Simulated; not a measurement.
# Na2C4Ag2N4, PBE: a self-consistent calculation at fixed positions

Program: an electronic-structure code (development build), plane waves with its own PAW datasets. The cell is disordered. It was generated, and needn't be a real material.

## Input

Lengths are in Å, energies in eV and positions fractional. Keys for the starting density, mixing and convergence are left out.

```yaml
crystal:
  lattice:
    - [6.548221, 0.397649, 0.530376]
    - [-0.31154, 5.566517, 0.979885]
    - [-0.545971, 0.331785, 6.1212]
  atoms:
    - { symbol: Na, position: [0.590963, 0.232989, 0.336826] }
    - { symbol: Na, position: [0.391174, 0.671557, 0.588979] }
    - { symbol: C, position: [0.164631, 0.863724, 0.901837] }
    - { symbol: C, position: [0.235043, 0.999952, 0.200742] }
    - { symbol: C, position: [0.867997, 0.836125, 0.346623] }
    - { symbol: C, position: [0.194864, 0.302129, 0.906041] }
    - { symbol: Ag, position: [0.57061, 0.807436, 0.049142] }
    - { symbol: Ag, position: [0.072435, 0.203985, 0.517501] }
    - { symbol: "N", position: [0.899785, 0.516503, 0.098503] }
    - { symbol: "N", position: [0.786315, 0.882872, 0.67597] }
    - { symbol: "N", position: [0.195771, 0.585598, 0.208864] }
    - { symbol: "N", position: [0.91467, 0.098638, 0.95378] }
kpoints:
  mp_grid: { grid: [3, 3, 3], shift: [0.5, 0.5, 0.0] }
magnetization:
  spin_polarized: false
scf:
  occupations: { method: fermi_dirac }
  lower_state_search: "off"
hamiltonian:
  pseudopotentials: { kind: paw }
  xc: pbe
basis:
  ecutwfc: 420
```

## Result

- Free energy: -20658.7518 eV per cell, -1721.5627 eV per atom (its zero depends on the PAW datasets)
- Energy extrapolated to zero smearing: -20658.6177 eV per cell
- Valence electrons: 92
- k-points at the start of the run: 14
- Spin: not polarised

Electrons near each atom are the smooth valence density's integral over a sphere (radii in Å: Na 1.40, C 1.06, Ag 1.40, N 1.02). The spheres may overlap, only waves up to 11 Å⁻¹ are summed, and the values aren't ionic charges.

| Atom | Electrons |
|---|---|
| Na 1 | 8.17 |
| Na 2 | 8.16 |
| C 3 | 3.00 |
| C 4 | 3.05 |
| C 5 | 2.93 |
| C 6 | 2.98 |
| Ag 7 | 17.78 |
| Ag 8 | 17.75 |
| N 9 | 4.15 |
| N 10 | 4.23 |
| N 11 | 4.21 |
| N 12 | 4.17 |

Long-wave Fourier components of the smooth valence density, as its integral over the cell times exp(-iG·r), in electrons:

| h k l | d, Å | Re | Im |
|---|---|---|---|
| 1 0 0 | 6.580 | 2.80 | -2.90 |
| 0 0 1 | 5.989 | 0.20 | -9.72 |
| 0 1 0 | 5.508 | 12.6 | 4.17 |
| 0 1 1 | 4.618 | 0.72 | 24.7 |
| 1 0 -1 | 4.450 | -16.2 | 3.32 |
| 1 0 1 | 4.409 | -7.79 | 15.9 |
| 1 1 0 | 4.266 | -4.78 | -17.4 |
| 1 -1 0 | 4.182 | 8.66 | 29.3 |
| 1 1 1 | 3.798 | -7.61 | 3.16 |
| 1 -1 -1 | 3.763 | 1.36 | -10.1 |
| 0 1 -1 | 3.656 | 2.97 | 18.4 |
| 2 0 0 | 3.290 | 11.9 | -16.3 |
| 1 1 -1 | 3.222 | -16.3 | -5.42 |
| 1 -1 1 | 3.170 | -16.4 | 8.69 |

This state isn't known to be the ground state.
